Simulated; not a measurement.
# Sr4N2Br2, r2SCAN with spin-orbit coupling: a self-consistent calculation at fixed positions

Program: an electronic-structure code (development build), plane waves with its own PAW datasets. The cell is strained, with displaced atoms. It was generated, and needn't be a real material. It carries a charge of -1 e.

## Input

Lengths are in Å, energies in eV and positions fractional. Keys for the starting density, mixing and convergence are left out.

```yaml
crystal:
  lattice:
    - [5.913059, 3.416079, 0.001834]
    - [-1.96615, 3.407645, -0.004065]
    - [0.003025, -2.278703, 7.301623]
  atoms:
    - { symbol: Sr, position: [0.114912, 0.297834, 0.675433] }
    - { symbol: Sr, position: [0.603683, 0.827592, 0.641019] }
    - { symbol: Sr, position: [0.373984, 0.151093, 0.31532] }
    - { symbol: Sr, position: [0.882173, 0.530936, 0.301048] }
    - { symbol: "N", position: [0.25616, 0.773394, 0.541559] }
    - { symbol: "N", position: [0.731468, 0.240291, 0.492002] }
    - { symbol: Br, position: [0.011604, 0.038452, 0.026046] }
    - { symbol: Br, position: [0.500798, 0.402569, 0.981934] }
kpoints:
  mp_grid: { grid: [3, 5, 3], shift: [0.5, 0.0, 0.0] }
magnetization:
  noncollinear: true
  spin_orbit: true
scf:
  occupations: { method: fermi_dirac, width: 0.0174 }
hamiltonian:
  pseudopotentials: { kind: paw_fr }
  xc: r2scan
total_charge: -1
basis:
  ecutwfc: 500
```

## Result

- Free energy: -20552.4900 eV per cell, -2569.0612 eV per atom (its zero depends on the PAW datasets)
- Energy extrapolated to zero smearing: -20552.4867 eV per cell
- Valence electrons: 65
- k-points at the start of the run: 23
- Spin: spinor wavefunctions, with every site's spin moment under 0.01 μB

Electrons near each atom are the smooth valence density's integral over a sphere (radii in Å: Sr 1.40, N 1.02, Br 1.40). The spheres may overlap, only waves up to 11 Å⁻¹ are summed, and the values aren't ionic charges.

| Atom | Electrons |
|---|---|
| Sr 1 | 8.23 |
| Sr 2 | 8.30 |
| Sr 3 | 8.19 |
| Sr 4 | 8.24 |
| N 5 | 4.77 |
| N 6 | 4.77 |
| Br 7 | 6.25 |
| Br 8 | 6.19 |

Long-wave Fourier components of the smooth valence density, as the integral over the cell of the density times exp(-iG·r), in electrons:

| h k l | d, Å | Re | Im |
|---|---|---|---|
| 0 0 1 | 7.300 | -13.1 | -0.96 |
| 1 0 0 | 6.748 | -0.88 | -1.18 |
| 1 0 -1 | 5.384 | 0.02 | 0.96 |
| 1 0 1 | 4.615 | 4.20 | -1.99 |
| 0 1 -1 | 3.801 | 2.76 | -4.44 |
| 0 1 0 | 3.797 | 0.15 | -7.45 |
| 0 0 2 | 3.650 | 2.31 | -4.68 |
| 1 0 -2 | 3.439 | -1.37 | 2.86 |
| 2 0 0 | 3.374 | 1.66 | -1.02 |
| 1 1 -1 | 3.370 | 4.91 | 2.19 |
| 1 -1 0 | 3.366 | -0.83 | -1.48 |
| 2 0 -1 | 3.259 | -4.89 | 1.60 |
| 1 -1 1 | 3.256 | -3.56 | 0.78 |
| 1 1 0 | 3.254 | -4.96 | -5.86 |

A later search on this cell and these settings reached a state 2.5 meV per atom lower, so the state above isn't the ground state.
